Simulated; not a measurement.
# Co5O6Pb2, PBE +U: a self-consistent calculation at fixed positions

Program: an electronic-structure code (development build), plane waves with its own PAW datasets. The cell is a known structure type with other elements put in, then strained and with its atoms displaced. It was generated, and needn't be a real material.

## Input

Lengths are in Å, energies in eV and positions fractional. Keys for the starting density, mixing and convergence are left out.

```yaml
crystal:
  lattice:
    - [5.467119, -0.058217, -0.059941]
    - [-2.783977, 4.805554, 0.062616]
    - [-0.064772, 0.040734, 6.000338]
  atoms:
    - { symbol: Co, position: [0.459714, 3.8e-05, 0.991241] }
    - { symbol: Co, position: [0.029855, 0.517485, 0.983216] }
    - { symbol: Co, position: [0.494102, 0.49467, 0.013151] }
    - { symbol: O, position: [0.342299, 0.976704, 0.690962] }
    - { symbol: O, position: [0.026095, 0.38301, 0.693821] }
    - { symbol: O, position: [0.609874, 0.610714, 0.676034] }
    - { symbol: O, position: [0.014577, 0.604515, 0.33498] }
    - { symbol: O, position: [0.626879, 0.014003, 0.318982] }
    - { symbol: O, position: [0.387425, 0.395852, 0.323495] }
    - { symbol: Co, position: [0.993227, 0.996759, 0.227035] }
    - { symbol: Co, position: [0.980142, 0.002165, 0.765003] }
    - { symbol: Pb, position: [0.668618, 0.345709, 0.520607] }
    - { symbol: Pb, position: [0.34292, 0.650805, 0.497829] }
kpoints:
  mp_grid: { grid: [4, 4, 3], shift: [0.0, 0.0, 0.0] }
magnetization:
  spin_polarized: true
scf:
  occupations: { method: fermi_dirac }
hamiltonian:
  pseudopotentials: { kind: paw }
  xc: pbe
  hubbard:
    projectors: all-electron-ortho-atomic
    sites: [{ species: Co, l: d, u_eff: 5.24 }]
basis:
  ecutwfc: 420
```

## Result

- Free energy: -52823.3504 eV per cell, -4063.3346 eV per atom (its zero depends on the PAW datasets)
- Energy extrapolated to zero smearing: -52823.3202 eV per cell
- Valence electrons: 149
- k-points at the start of the run: 26
- Spin: collinear
- Total spin moment of the cell: about 1.5 μB

Electrons near each atom are the smooth valence density's integral over a sphere (radii in Å: Co 1.39, O 0.95, Pb 1.40). The spheres may overlap, only waves up to 11 Å⁻¹ are summed, and the values aren't ionic charges. The spin moments are the program's own, from other spheres that don't overlap.

| Atom | Electrons | Spin moment, μB |
|---|---|---|
| Co 1 | 16.54 | 1.84 |
| Co 2 | 16.55 | 1.69 |
| Co 3 | 16.53 | 1.58 |
| O 4 | 5.73 | 0.01 |
| O 5 | 5.83 | -0.03 |
| O 6 | 5.91 | -0.04 |
| O 7 | 5.81 | -0.02 |
| O 8 | 5.70 | 0.00 |
| O 9 | 5.88 | -0.05 |
| Co 10 | 16.21 | -1.79 |
| Co 11 | 16.41 | -1.80 |
| Pb 12 | 12.76 | 0.00 |
| Pb 13 | 13.24 | 0.00 |

Long-wave Fourier components of the smooth valence density, as its integral over the cell times exp(-iG·r), in electrons:

| h k l | d, Å | Re | Im |
|---|---|---|---|
| 0 0 1 | 5.999 | 13.1 | 3.14 |
| 1 -1 0 | 4.787 | 2.24 | 1.38 |
| 0 1 0 | 4.775 | -3.01 | 1.27 |
| 1 0 0 | 4.701 | -0.06 | -6.26 |
| 1 -1 -1 | 3.789 | -1.44 | 0.14 |
| 0 1 1 | 3.760 | 3.23 | 0.68 |
| 1 0 -1 | 3.722 | 0.71 | -8.20 |
| 0 1 -1 | 3.712 | 2.34 | 0.49 |
| 1 -1 1 | 3.696 | -0.90 | -5.42 |
| 1 0 1 | 3.679 | 0.53 | -3.78 |
| 0 0 2 | 2.999 | 10.6 | 0.46 |
| 1 -2 0 | 2.776 | 13.7 | -2.02 |
| 2 -1 0 | 2.733 | 11.0 | 12.6 |
| 1 1 0 | 2.726 | 17.1 | 3.15 |

This state isn't known to be the ground state.
